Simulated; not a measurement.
# Be2O2, r2SCAN: a self-consistent calculation at fixed positions

Program: an electronic-structure code (development build), plane waves with its own PAW datasets. The cell is strained, with displaced atoms. It was generated, and needn't be a real material.

## Input

Lengths are in Å, energies in eV and positions fractional. Keys for the starting density, mixing and convergence are left out.

```yaml
crystal:
  lattice:
    - [1.375882, 2.380148, 0.003447]
    - [-1.376559, 2.380539, -0.002094]
    - [0.00899, 0.001267, 4.486704]
  atoms:
    - { symbol: Be, position: [0.319113, 0.347346, 0.003787] }
    - { symbol: Be, position: [0.678242, 0.679927, 0.50958] }
    - { symbol: O, position: [0.372027, 0.316599, 0.362768] }
    - { symbol: O, position: [0.659201, 0.658765, 0.868636] }
kpoints:
  mp_grid: { grid: [7, 7, 4], shift: [0.0, 0.0, 0.0] }
magnetization:
  spin_polarized: false
scf:
  occupations: { method: fermi_dirac }
  lower_state_search: "off"
hamiltonian:
  pseudopotentials: { kind: paw }
  xc: r2scan
basis:
  ecutwfc: 500
```

## Result

- Free energy: -1330.3298 eV per cell, -332.5825 eV per atom (its zero depends on the PAW datasets)
- Energy extrapolated to zero smearing: -1330.3298 eV per cell
- Valence electrons: 16
- k-points at the start of the run: 99
- Spin: not polarised

Electrons near each atom are the smooth valence density's integral over a sphere (radii in Å: Be 1.31, O 0.95). The spheres may overlap, only waves up to 11 Å⁻¹ are summed, and the values aren't ionic charges.

| Atom | Electrons |
|---|---|
| Be 1 | 4.04 |
| Be 2 | 3.91 |
| O 3 | 5.92 |
| O 4 | 5.93 |

Long-wave Fourier components of the smooth valence density, as the integral over the cell of the density times exp(-iG·r), in electrons:

| h k l | d, Å | Re | Im |
|---|---|---|---|
| 0 0 1 | 4.487 | 0.15 | -0.10 |
| 0 1 0 | 2.383 | -3.88 | -0.27 |
| 1 0 0 | 2.382 | -4.94 | 0.47 |
| 1 1 0 | 2.380 | -3.29 | 0.08 |
| 0 0 2 | 2.243 | -0.50 | 7.11 |
| 1 0 1 | 2.107 | -3.60 | 3.65 |
| 0 1 -1 | 2.107 | 4.00 | 3.95 |
| 1 1 1 | 2.103 | 4.46 | -3.89 |
| 1 1 -1 | 2.102 | -4.66 | -3.75 |
| 0 1 1 | 2.102 | -4.73 | 3.32 |
| 1 0 -1 | 2.101 | 4.16 | 2.78 |
| 1 0 2 | 1.636 | 0.04 | -2.56 |
| 0 1 -2 | 1.636 | 0.11 | 2.19 |
| 1 1 2 | 1.633 | 0.19 | -1.83 |

This state isn't known to be the ground state.
